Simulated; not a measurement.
# Ce2Pt2In8, PBE: a self-consistent calculation at fixed positions

Program: an electronic-structure code (development build), plane waves with its own PAW datasets. The cell is a known structure type with other elements put in, then strained and with its atoms displaced. It was generated, and needn't be a real material.

## Input

Lengths are in Å, energies in eV and positions fractional. Keys for the starting density, mixing and convergence are left out.

```yaml
crystal:
  lattice:
    - [4.553937, -0.037113, -0.059245]
    - [2.34561, -8.335184, -0.026633]
    - [0.097022, 0.002647, -7.45482]
  atoms:
    - { symbol: Ce, position: [0.33916, 0.225866, 0.780465] }
    - { symbol: Ce, position: [0.587893, 0.760015, 0.266346] }
    - { symbol: Pt, position: [0.735267, 0.548215, 0.750658] }
    - { symbol: Pt, position: [0.298769, 0.446952, 0.236712] }
    - { symbol: In, position: [0.184198, 0.619523, 0.944753] }
    - { symbol: In, position: [0.803123, 0.386232, 0.436102] }
    - { symbol: In, position: [0.863747, 0.332523, 0.041979] }
    - { symbol: In, position: [0.203635, 0.641056, 0.567198] }
    - { symbol: In, position: [0.590763, 0.877049, 0.735861] }
    - { symbol: In, position: [0.516115, 0.146687, 0.238442] }
    - { symbol: In, position: [0.042197, 0.988322, 0.019447] }
    - { symbol: In, position: [0.06679, 0.005268, 0.496811] }
kpoints:
  mp_grid: { grid: [4, 2, 3], shift: [0.0, 0.0, 0.0] }
magnetization:
  spin_polarized: false
scf:
  occupations: { method: fermi_dirac }
  lower_state_search: "off"
hamiltonian:
  pseudopotentials: { kind: paw }
  xc: pbe
basis:
  ecutwfc: 420
```

## Result

- Free energy: -82984.2723 eV per cell, -6915.3560 eV per atom (its zero depends on the PAW datasets)
- Energy extrapolated to zero smearing: -82983.9948 eV per cell
- Valence electrons: 164
- k-points at the start of the run: 14
- Spin: not polarised

Electrons near each atom are the smooth valence density's integral over a sphere (radii in Å: Ce 1.40, Pt 1.40, In 1.40). The spheres may overlap, only waves up to 11 Å⁻¹ are summed, and the values aren't ionic charges.

| Atom | Electrons |
|---|---|
| Ce 1 | 9.38 |
| Ce 2 | 9.30 |
| Pt 3 | 17.07 |
| Pt 4 | 17.13 |
| In 5 | 11.62 |
| In 6 | 11.58 |
| In 7 | 11.67 |
| In 8 | 11.59 |
| In 9 | 11.55 |
| In 10 | 11.64 |
| In 11 | 11.51 |
| In 12 | 11.48 |

Long-wave Fourier components of the smooth valence density, as its integral over the cell times exp(-iG·r), in electrons:

| h k l | d, Å | Re | Im |
|---|---|---|---|
| 0 1 0 | 8.316 | -21.3 | -1.89 |
| 0 0 1 | 7.453 | 2.92 | -0.58 |
| 0 1 -1 | 5.553 | 19.3 | -5.69 |
| 0 1 1 | 5.547 | -19.8 | -7.04 |
| 1 1 0 | 4.409 | 5.06 | -3.62 |
| 1 0 0 | 4.373 | 1.13 | -3.85 |
| 0 2 0 | 4.158 | 20.5 | -0.65 |
| 1 1 1 | 3.837 | 14.4 | -3.19 |
| 1 0 1 | 3.814 | -5.72 | 2.01 |
| 1 1 -1 | 3.754 | -17.7 | 14.4 |
| 1 0 -1 | 3.731 | 13.7 | -7.03 |
| 0 0 2 | 3.727 | -10.8 | -2.06 |
| 0 2 -1 | 3.633 | -15.7 | -2.73 |
| 0 2 1 | 3.630 | 9.23 | 1.90 |

This state isn't known to be the ground state.
